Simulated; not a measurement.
# FeO4Tl2, PBE +U: a self-consistent calculation at fixed positions

Program: an electronic-structure code (development build), plane waves with its own PAW datasets. The cell is a crystal's, with a point defect. It was generated, and needn't be a real material.

## Input

Lengths are in Å, energies in eV and positions fractional. Keys for the starting density, mixing and convergence are left out.

```yaml
crystal:
  lattice:
    - [5.536609, -0.038408, -0.160841]
    - [-2.801567, 4.678759, 0.045717]
    - [-0.119021, -3.141544, 4.95507]
  atoms:
    - { symbol: Fe, position: [0.660233, 0.278448, 0.903855] }
    - { symbol: O, position: [0.510808, 0.996653, 0.496233] }
    - { symbol: O, position: [0.507005, 0.022413, 0.011167] }
    - { symbol: O, position: [0.020799, 0.497754, 0.999273] }
    - { symbol: O, position: [0.514392, 0.504822, 0.007048] }
    - { symbol: Tl, position: [0.129954, 0.240854, 0.375193] }
    - { symbol: Tl, position: [0.865337, 0.747867, 0.63136] }
kpoints:
  mp_grid: { grid: [4, 5, 4], shift: [0.5, 0.0, 0.5] }
magnetization:
  spin_polarized: true
scf:
  occupations: { method: fermi_dirac }
hamiltonian:
  pseudopotentials: { kind: paw }
  xc: pbe
  hubbard:
    projectors: all-electron-ortho-atomic
    sites: [{ species: Fe, l: d, u_eff: 5.81 }]
    double_counting: amf
basis:
  ecutwfc: 420
```

## Result

- Free energy: -29633.5667 eV per cell, -4233.3667 eV per atom (its zero depends on the PAW datasets)
- Energy extrapolated to zero smearing: -29633.5651 eV per cell
- Valence electrons: 66
- k-points at the start of the run: 40
- Spin: collinear
- Total spin moment of the cell: about 2.0 μB

Electrons near each atom are the smooth valence density's integral over a sphere (radii in Å: Fe 1.40, O 0.95, Tl 1.40). The spheres may overlap, only waves up to 11 Å⁻¹ are summed, and the values aren't ionic charges. The spin moments are the program's own, from other spheres that don't overlap.

| Atom | Electrons | Spin moment, μB |
|---|---|---|
| Fe 1 | 18.10 | 0.60 |
| O 2 | 5.37 | 0.30 |
| O 3 | 5.59 | 0.27 |
| O 4 | 5.62 | 0.23 |
| O 5 | 5.51 | 0.27 |
| Tl 6 | 11.07 | 0.02 |
| Tl 7 | 11.11 | 0.00 |

Eigenvalues of the Hubbard occupation matrices (spin up; spin down):

- Fe 1 3d: 0.40 0.48 0.49 0.99 0.99; 0.42 0.44 0.58 0.60 0.73

Long-wave Fourier components of the smooth valence density, as its integral over the cell times exp(-iG·r), in electrons:

| h k l | d, Å | Re | Im |
|---|---|---|---|
| 0 0 1 | 4.925 | 8.32 | 7.27 |
| 1 -1 0 | 4.611 | -6.11 | -8.90 |
| 0 1 -1 | 4.463 | -6.83 | -9.10 |
| 1 0 0 | 4.428 | -5.19 | 11.7 |
| 1 0 -1 | 4.088 | 1.63 | 11.8 |
| 1 -1 1 | 3.942 | -3.58 | -12.6 |
| 0 1 0 | 3.914 | -1.87 | -12.9 |
| 1 -1 -1 | 2.986 | -24.6 | -2.19 |
| 0 1 -2 | 2.916 | -24.1 | -3.44 |
| 1 0 1 | 2.833 | -22.8 | 4.68 |
| 2 -1 0 | 2.765 | 22.8 | -1.53 |
| 1 -2 1 | 2.725 | 22.8 | -2.80 |
| 1 1 -1 | 2.691 | 22.3 | -1.06 |
| 1 0 -2 | 2.572 | -10.7 | 7.22 |

This state isn't known to be the ground state.
